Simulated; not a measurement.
# K8Se16Nb8, PBE: a self-consistent calculation at fixed positions

Program: an electronic-structure code (development build), plane waves with its own PAW datasets. The cell is disordered. It was generated, and needn't be a real material.

## Input

Lengths are in Å, energies in eV and positions fractional. Keys for the starting density, mixing and convergence are left out.

```yaml
crystal:
  lattice:
    - [10.140213, -1.119505, 3.048487]
    - [1.040895, 8.871717, 0.538027]
    - [-0.583075, 0.205178, 8.703266]
  atoms:
    - { symbol: K, position: [0.631508, 0.636033, 0.453872] }
    - { symbol: K, position: [0.071299, 0.660352, 0.874513] }
    - { symbol: K, position: [0.9287, 0.266678, 0.133218] }
    - { symbol: K, position: [0.023126, 0.584725, 0.289254] }
    - { symbol: K, position: [0.458679, 0.144765, 0.803687] }
    - { symbol: K, position: [0.266218, 0.661538, 0.48894] }
    - { symbol: K, position: [0.868597, 0.930892, 0.377977] }
    - { symbol: K, position: [0.631833, 0.118433, 0.099186] }
    - { symbol: Se, position: [0.305114, 0.671121, 0.134469] }
    - { symbol: Se, position: [0.233037, 0.30384, 0.388148] }
    - { symbol: Se, position: [0.954778, 0.206467, 0.508054] }
    - { symbol: Se, position: [0.784059, 0.611668, 0.99735] }
    - { symbol: Se, position: [0.218966, 0.22305, 0.045298] }
    - { symbol: Se, position: [0.486063, 0.265023, 0.375861] }
    - { symbol: Se, position: [0.14666, 0.348497, 0.812475] }
    - { symbol: Se, position: [0.014766, 0.43849, 0.617245] }
    - { symbol: Se, position: [0.632713, 0.418744, 0.907493] }
    - { symbol: Se, position: [0.344521, 0.362959, 0.60154] }
    - { symbol: Se, position: [0.416907, 0.424612, 0.164752] }
    - { symbol: Se, position: [0.819661, 0.179513, 0.785114] }
    - { symbol: Se, position: [0.383064, 0.947403, 0.180037] }
    - { symbol: Se, position: [0.647653, 0.431862, 0.192444] }
    - { symbol: Se, position: [0.610779, 0.781329, 0.135794] }
    - { symbol: Se, position: [0.183037, 0.076552, 0.790228] }
    - { symbol: Nb, position: [0.8399, 0.673957, 0.674506] }
    - { symbol: Nb, position: [0.704172, 0.278642, 0.497224] }
    - { symbol: Nb, position: [0.494328, 0.7855, 0.880004] }
    - { symbol: Nb, position: [0.360815, 0.491601, 0.872899] }
    - { symbol: Nb, position: [0.148069, 0.997988, 0.501315] }
    - { symbol: Nb, position: [0.900294, 0.950378, 0.9772] }
    - { symbol: Nb, position: [0.154573, 0.919688, 0.082393] }
    - { symbol: Nb, position: [0.498741, 0.967772, 0.478913] }
kpoints:
  mp_grid: { grid: [2, 2, 2], shift: [0.5, 0.5, 0.5] }
magnetization:
  spin_polarized: false
scf:
  occupations: { method: fermi_dirac }
  lower_state_search: "off"
hamiltonian:
  pseudopotentials: { kind: paw }
  xc: pbe
basis:
  ecutwfc: 420
```

## Result

- Free energy: -136204.0049 eV per cell, -4256.3752 eV per atom (its zero depends on the PAW datasets)
- Energy extrapolated to zero smearing: -136203.4083 eV per cell
- Valence electrons: 432
- k-points at the start of the run: 4
- Spin: not polarised

Electrons near each atom are the smooth valence density's integral over a sphere (radii in Å: K 1.40, Se 1.40, Nb 1.40). The spheres may overlap, only waves up to 11 Å⁻¹ are summed, and the values aren't ionic charges.

| Atom | Electrons |
|---|---|
| K 1 | 7.95 |
| K 2 | 7.97 |
| K 3 | 7.92 |
| K 4 | 7.89 |
| K 5 | 7.98 |
| K 6 | 7.92 |
| K 7 | 7.94 |
| K 8 | 8.01 |
| Se 9 | 15.15 |
| Se 10 | 15.02 |
| Se 11 | 15.11 |
| Se 12 | 15.09 |
| Se 13 | 15.05 |
| Se 14 | 15.31 |
| Se 15 | 15.27 |
| Se 16 | 15.10 |
| Se 17 | 14.95 |
| Se 18 | 15.26 |
| Se 19 | 15.21 |
| Se 20 | 14.97 |
| Se 21 | 14.97 |
| Se 22 | 15.26 |
| Se 23 | 15.00 |
| Se 24 | 15.03 |
| Nb 25 | 10.99 |
| Nb 26 | 11.03 |
| Nb 27 | 10.96 |
| Nb 28 | 11.12 |
| Nb 29 | 10.96 |
| Nb 30 | 11.00 |
| Nb 31 | 11.09 |
| Nb 32 | 10.96 |

Long-wave Fourier components of the smooth valence density, as its integral over the cell times exp(-iG·r), in electrons:

| h k l | d, Å | Re | Im |
|---|---|---|---|
| 1 0 0 | 10.388 | -21.5 | -31.6 |
| 0 1 0 | 8.923 | -29.5 | -57.7 |
| 0 0 1 | 8.490 | 28.7 | -8.77 |
| 1 0 1 | 7.415 | -23.7 | 53.9 |
| 1 1 0 | 6.793 | -4.54 | -19.2 |
| 1 -1 0 | 6.744 | 38.0 | -0.58 |
| 0 1 1 | 6.385 | 17.9 | 33.3 |
| 1 0 -1 | 5.966 | -18.0 | -42.5 |
| 0 1 -1 | 5.941 | -26.0 | 45.9 |
| 1 1 1 | 5.904 | 20.9 | -36.9 |
| 1 -1 1 | 5.521 | 4.63 | -6.16 |
| 2 0 0 | 5.194 | -16.6 | -0.59 |
| 1 -1 -1 | 5.070 | 33.2 | -11.8 |
| 2 0 1 | 4.936 | -30.0 | -18.0 |

This state isn't known to be the ground state.
